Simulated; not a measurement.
# Rh3In3Gd3, PBE: a self-consistent calculation at fixed positions

Program: an electronic-structure code (development build), plane waves with its own PAW datasets. The cell matches entry 1523608 of the Crystallography Open Database, at 0.988 times its volume per atom.

## Input

Lengths are in Å, energies in eV and positions fractional. Keys for the starting density, mixing and convergence are left out.

```yaml
crystal:
  lattice:
    - [7.468697, 0.0, 0.0]
    - [-3.734348, 6.468083, 0.0]
    - [0.0, 0.0, 3.920618]
  atoms:
    - { symbol: Rh, position: [0.3333, 0.6667, 0.0] }
    - { symbol: Rh, position: [0.6667, 0.3333, 0.0] }
    - { symbol: Rh, position: [0.0, 0.0, 0.5] }
    - { symbol: In, position: [0.245, 0.0, 0.0] }
    - { symbol: In, position: [0.755, 0.755, 0.0] }
    - { symbol: In, position: [0.0, 0.245, 0.0] }
    - { symbol: Gd, position: [0.585, 0.0, 0.5] }
    - { symbol: Gd, position: [0.415, 0.415, 0.5] }
    - { symbol: Gd, position: [1.0, 0.585, 0.5] }
kpoints:
  mp_grid: { grid: [3, 3, 5], shift: [0.0, 0.0, 0.5] }
magnetization:
  spin_polarized: false
scf:
  occupations: { method: fermi_dirac }
  lower_state_search: "off"
hamiltonian:
  pseudopotentials: { kind: paw }
  xc: pbe
basis:
  ecutwfc: 420
```

## Result

- Free energy: -63984.0646 eV per cell, -7109.3405 eV per atom (its zero depends on the PAW datasets)
- Energy extrapolated to zero smearing: -63982.8076 eV per cell
- Valence electrons: 144
- k-points at the start of the run: 12
- Spin: not polarised

Electrons near each atom are the smooth valence density's integral over a sphere (radii in Å: Rh 1.40, In 1.40, Gd 1.40). The spheres may overlap, only waves up to 11 Å⁻¹ are summed, and the values aren't ionic charges.

| Atom | Electrons |
|---|---|
| Rh 1 | 16.26 |
| Rh 2 | 16.26 |
| Rh 3 | 16.44 |
| In 4 | 11.65 |
| In 5 | 11.65 |
| In 6 | 11.65 |
| Gd 7 | 15.90 |
| Gd 8 | 15.90 |
| Gd 9 | 15.90 |

Long-wave Fourier components of the smooth valence density, as its integral over the cell times exp(-iG·r), in electrons:

| h k l | d, Å | Re | Im |
|---|---|---|---|
| 0 1 0 | 6.468 | 0.75 | 0.00 |
| 1 0 0 | 6.468 | 0.75 | 0.00 |
| 1 -1 0 | 6.468 | 0.73 | 0.00 |
| 0 0 1 | 3.921 | 2.31 | 0.00 |
| 1 1 0 | 3.734 | 14.0 | 6.12 |
| 1 -2 0 | 3.734 | 14.0 | 6.12 |
| 2 -1 0 | 3.734 | 14.0 | -6.12 |
| 0 1 1 | 3.353 | -6.40 | 0.00 |
| 0 1 -1 | 3.353 | -6.40 | 0.00 |
| 1 0 1 | 3.353 | -6.40 | 0.00 |
| 1 0 -1 | 3.353 | -6.40 | 0.00 |
| 1 -1 1 | 3.353 | -6.41 | 0.00 |
| 1 -1 -1 | 3.353 | -6.41 | 0.00 |
| 0 2 0 | 3.234 | 14.0 | 0.00 |

This state isn't known to be the ground state.
